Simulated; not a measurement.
# W3Ge4Li4, PBE: a self-consistent calculation at fixed positions

Program: an electronic-structure code (development build), plane waves with its own PAW datasets. The cell is a slab in vacuum. It was generated, and needn't be a real material.

## Input

Lengths are in Å, energies in eV and positions fractional. Keys for the starting density, mixing and convergence are left out.

```yaml
crystal:
  lattice:
    - [4.113612, 0.0, 0.0]
    - [2.247882, 7.463273, 0.0]
    - [0.0, 0.0, 15.760936]
  atoms:
    - { symbol: W, position: [0.998402, 0.972062, 0.037289] }
    - { symbol: W, position: [0.003084, 0.99527, 0.286852] }
    - { symbol: W, position: [0.219721, 0.579365, 0.20195] }
    - { symbol: Ge, position: [0.710093, 0.713078, 0.307201] }
    - { symbol: Ge, position: [0.651845, 0.825065, 0.176802] }
    - { symbol: Ge, position: [0.44137, 0.245535, 0.369545] }
    - { symbol: Ge, position: [0.882327, 0.30835, 0.118867] }
    - { symbol: Li, position: [0.394109, 0.315488, 0.043616] }
    - { symbol: Li, position: [0.378521, 0.229485, 0.196101] }
    - { symbol: Li, position: [0.728602, 0.632558, 0.048461] }
    - { symbol: Li, position: [0.90168, 0.421554, 0.299368] }
kpoints:
  mp_grid: { grid: [5, 3, 1], shift: [0.0, 0.0, 0.0] }
magnetization:
  spin_polarized: false
scf:
  occupations: { method: fermi_dirac }
  lower_state_search: "off"
hamiltonian:
  pseudopotentials: { kind: paw }
  xc: pbe
basis:
  ecutwfc: 420
```

## Result

- Free energy: -49139.5161 eV per cell, -4467.2287 eV per atom (its zero depends on the PAW datasets)
- Energy extrapolated to zero smearing: -49139.2877 eV per cell
- Valence electrons: 110
- k-points at the start of the run: 8
- Spin: not polarised

Electrons near each atom are the smooth valence density's integral over a sphere (radii in Å: W 1.40, Ge 1.40, Li 1.40). The spheres may overlap, only waves up to 11 Å⁻¹ are summed, and the values aren't ionic charges.

| Atom | Electrons |
|---|---|
| W 1 | 11.78 |
| W 2 | 11.88 |
| W 3 | 12.14 |
| Ge 4 | 13.12 |
| Ge 5 | 13.14 |
| Ge 6 | 12.56 |
| Ge 7 | 12.88 |
| Li 8 | 2.85 |
| Li 9 | 3.12 |
| Li 10 | 2.64 |
| Li 11 | 3.17 |

Long-wave Fourier components of the smooth valence density, as its integral over the cell times exp(-iG·r), in electrons:

| h k l | d, Å | Re | Im |
|---|---|---|---|
| 0 0 1 | 15.761 | 21.8 | -81.3 |
| 0 0 2 | 7.880 | -28.0 | -12.2 |
| 0 1 0 | 7.463 | 7.52 | 3.11 |
| 0 1 1 | 6.745 | 10.9 | 2.13 |
| 0 1 -1 | 6.745 | -3.14 | 4.58 |
| 0 1 2 | 5.419 | 10.2 | -12.0 |
| 0 1 -2 | 5.419 | 1.36 | -20.2 |
| 0 0 3 | 5.254 | 10.3 | -2.04 |
| 0 1 3 | 4.296 | -10.4 | -4.55 |
| 0 1 -3 | 4.296 | 35.8 | -3.52 |
| 1 1 0 | 3.991 | -4.25 | 3.96 |
| 0 0 4 | 3.940 | -6.05 | -13.9 |
| 1 0 0 | 3.939 | 7.39 | 14.5 |
| 1 1 1 | 3.869 | 12.6 | 0.92 |

This state isn't known to be the ground state.
